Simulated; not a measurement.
# Sb4Ag2Ce2, a composed functional: a self-consistent calculation at fixed positions

Program: an electronic-structure code (development build), plane waves with its own PAW datasets. The cell matches entry 1509191 of the Crystallography Open Database, at 0.969 times its volume per atom.

## Input

Lengths are in Å, energies in eV and positions fractional. Keys for the starting density, mixing and convergence are left out.

```yaml
crystal:
  lattice:
    - [4.31844977, 0.0, 0.0]
    - [0.0, 4.31844977, 0.0]
    - [0.0, 0.0, 10.6098436]
  atoms:
    - { symbol: Sb, position: [0.75, 0.25, 0.0] }
    - { symbol: Sb, position: [0.25, 0.75, 0.0] }
    - { symbol: Ag, position: [0.75, 0.25, 0.5] }
    - { symbol: Ag, position: [0.25, 0.75, 0.5] }
    - { symbol: Sb, position: [0.25, 0.25, 0.67363] }
    - { symbol: Sb, position: [0.75, 0.75, 0.32637] }
    - { symbol: Ce, position: [0.25, 0.25, 0.23788] }
    - { symbol: Ce, position: [0.75, 0.75, 0.76212] }
kpoints:
  mp_grid: { grid: [4, 4, 2], shift: [0.5, 0.5, 0.5] }
magnetization:
  spin_polarized: false
scf:
  occupations: { method: cold, width: 0.0271 }
  lower_state_search: "off"
hamiltonian:
  pseudopotentials: { kind: paw }
  xc: { exchange: { b88: 0.89, rpbe: 0.11 }, correlation: pbe }
basis:
  ecutwfc: 420
```

## Result

- Free energy: -54433.8281 eV per cell, -6804.2285 eV per atom (its zero depends on the PAW datasets)
- Energy extrapolated to zero smearing: -54433.8258 eV per cell
- Valence electrons: 122
- k-points at the start of the run: 3
- Spin: not polarised

Electrons near each atom are the smooth valence density's integral over a sphere (radii in Å: Sb 1.40, Ag 1.40, Ce 1.40). The spheres may overlap, only waves up to 11 Å⁻¹ are summed, and the values aren't ionic charges.

| Atom | Electrons |
|---|---|
| Sb 1 | 13.15 |
| Sb 2 | 13.15 |
| Ag 3 | 18.14 |
| Ag 4 | 18.14 |
| Sb 5 | 13.26 |
| Sb 6 | 13.26 |
| Ce 7 | 9.34 |
| Ce 8 | 9.34 |

Long-wave Fourier components of the smooth valence density, as its integral over the cell times exp(-iG·r), in electrons:

| h k l | d, Å | Re | Im |
|---|---|---|---|
| 0 0 1 | 10.610 | -19.6 | 0.00 |
| 0 0 2 | 5.305 | 26.5 | 0.00 |
| 0 1 1 | 4.000 | 5.94 | 0.00 |
| 0 1 -1 | 4.000 | -5.94 | 0.00 |
| 1 0 1 | 4.000 | 5.94 | 0.00 |
| 1 0 -1 | 4.000 | -5.94 | 0.00 |
| 0 0 3 | 3.537 | 9.31 | 0.00 |
| 0 1 2 | 3.349 | -17.6 | 0.00 |
| 0 1 -2 | 3.349 | 17.6 | 0.00 |
| 1 0 2 | 3.349 | -17.6 | 0.00 |
| 1 0 -2 | 3.349 | 17.6 | 0.00 |
| 1 1 0 | 3.054 | 16.4 | 0.00 |
| 1 -1 0 | 3.054 | -16.4 | 0.00 |
| 1 1 1 | 2.934 | -0.04 | 0.00 |

This state isn't known to be the ground state.
